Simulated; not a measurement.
# Li3Se8Ga4, r2SCAN: a self-consistent calculation at fixed positions

Program: an electronic-structure code (development build), plane waves with its own PAW datasets. The cell is a crystal's, with a point defect. It was generated, and needn't be a real material.

## Input

Lengths are in Å, energies in eV and positions fractional. Keys for the starting density, mixing and convergence are left out.

```yaml
crystal:
  lattice:
    - [6.620798, -0.03891, 0.023909]
    - [-0.046911, 8.142985, -0.020098]
    - [0.022869, -0.015945, 6.382628]
  atoms:
    - { symbol: Li, position: [0.591317, 0.116378, 0.618212] }
    - { symbol: Li, position: [0.089579, 0.381799, 0.619875] }
    - { symbol: Li, position: [0.914359, 0.62263, 0.124062] }
    - { symbol: Se, position: [0.908108, 0.636777, 0.507569] }
    - { symbol: Se, position: [0.09702, 0.361151, 0.008485] }
    - { symbol: Se, position: [0.588175, 0.131868, 0.009099] }
    - { symbol: Se, position: [0.407783, 0.868677, 0.499734] }
    - { symbol: Se, position: [0.067981, 0.886612, 0.991326] }
    - { symbol: Se, position: [0.930097, 0.122817, 0.492129] }
    - { symbol: Se, position: [0.433614, 0.384538, 0.484085] }
    - { symbol: Se, position: [0.571764, 0.618943, 0.990024] }
    - { symbol: Ga, position: [0.071725, 0.873479, 0.625965] }
    - { symbol: Ga, position: [0.921763, 0.130108, 0.119734] }
    - { symbol: Ga, position: [0.427166, 0.371357, 0.126932] }
    - { symbol: Ga, position: [0.573736, 0.623026, 0.619118] }
kpoints:
  mp_grid: { grid: [3, 3, 3], shift: [0.5, 0.0, 0.0] }
magnetization:
  spin_polarized: false
scf:
  occupations: { method: fermi_dirac }
  lower_state_search: "off"
hamiltonian:
  pseudopotentials: { kind: paw }
  xc: r2scan
total_charge: 1
basis:
  ecutwfc: 500
```

## Result

- Free energy: -59619.4749 eV per cell, -3974.6317 eV per atom (its zero depends on the PAW datasets)
- Energy extrapolated to zero smearing: -59619.3159 eV per cell
- Valence electrons: 188
- k-points at the start of the run: 14
- Spin: not polarised

Electrons near each atom are the smooth valence density's integral over a sphere (radii in Å: Li 1.40, Se 1.40, Ga 1.40). The spheres may overlap, only waves up to 11 Å⁻¹ are summed, and the values aren't ionic charges.

| Atom | Electrons |
|---|---|
| Li 1 | 2.90 |
| Li 2 | 2.88 |
| Li 3 | 2.86 |
| Se 4 | 15.19 |
| Se 5 | 15.19 |
| Se 6 | 15.05 |
| Se 7 | 15.01 |
| Se 8 | 15.04 |
| Se 9 | 15.14 |
| Se 10 | 15.21 |
| Se 11 | 15.01 |
| Ga 12 | 12.25 |
| Ga 13 | 12.30 |
| Ga 14 | 12.33 |
| Ga 15 | 12.27 |

Long-wave Fourier components of the smooth valence density, as its integral over the cell times exp(-iG·r), in electrons:

| h k l | d, Å | Re | Im |
|---|---|---|---|
| 0 1 0 | 8.143 | -1.41 | -2.82 |
| 1 0 0 | 6.620 | 1.70 | 1.73 |
| 0 0 1 | 6.382 | -2.03 | 0.17 |
| 1 -1 0 | 5.166 | 31.1 | -0.64 |
| 1 1 0 | 5.108 | 28.2 | 1.96 |
| 0 1 -1 | 5.035 | 22.9 | -24.9 |
| 0 1 1 | 5.011 | -22.6 | -21.7 |
| 1 0 1 | 4.611 | 1.83 | 0.92 |
| 1 0 -1 | 4.579 | 1.35 | -0.26 |
| 0 2 0 | 4.071 | -2.12 | -2.33 |
| 1 -1 1 | 4.033 | 10.5 | 8.58 |
| 1 -1 -1 | 3.999 | -5.83 | 10.2 |
| 1 1 1 | 3.993 | 9.62 | 10.7 |
| 1 1 -1 | 3.983 | -10.3 | 10.6 |

This state isn't known to be the ground state.
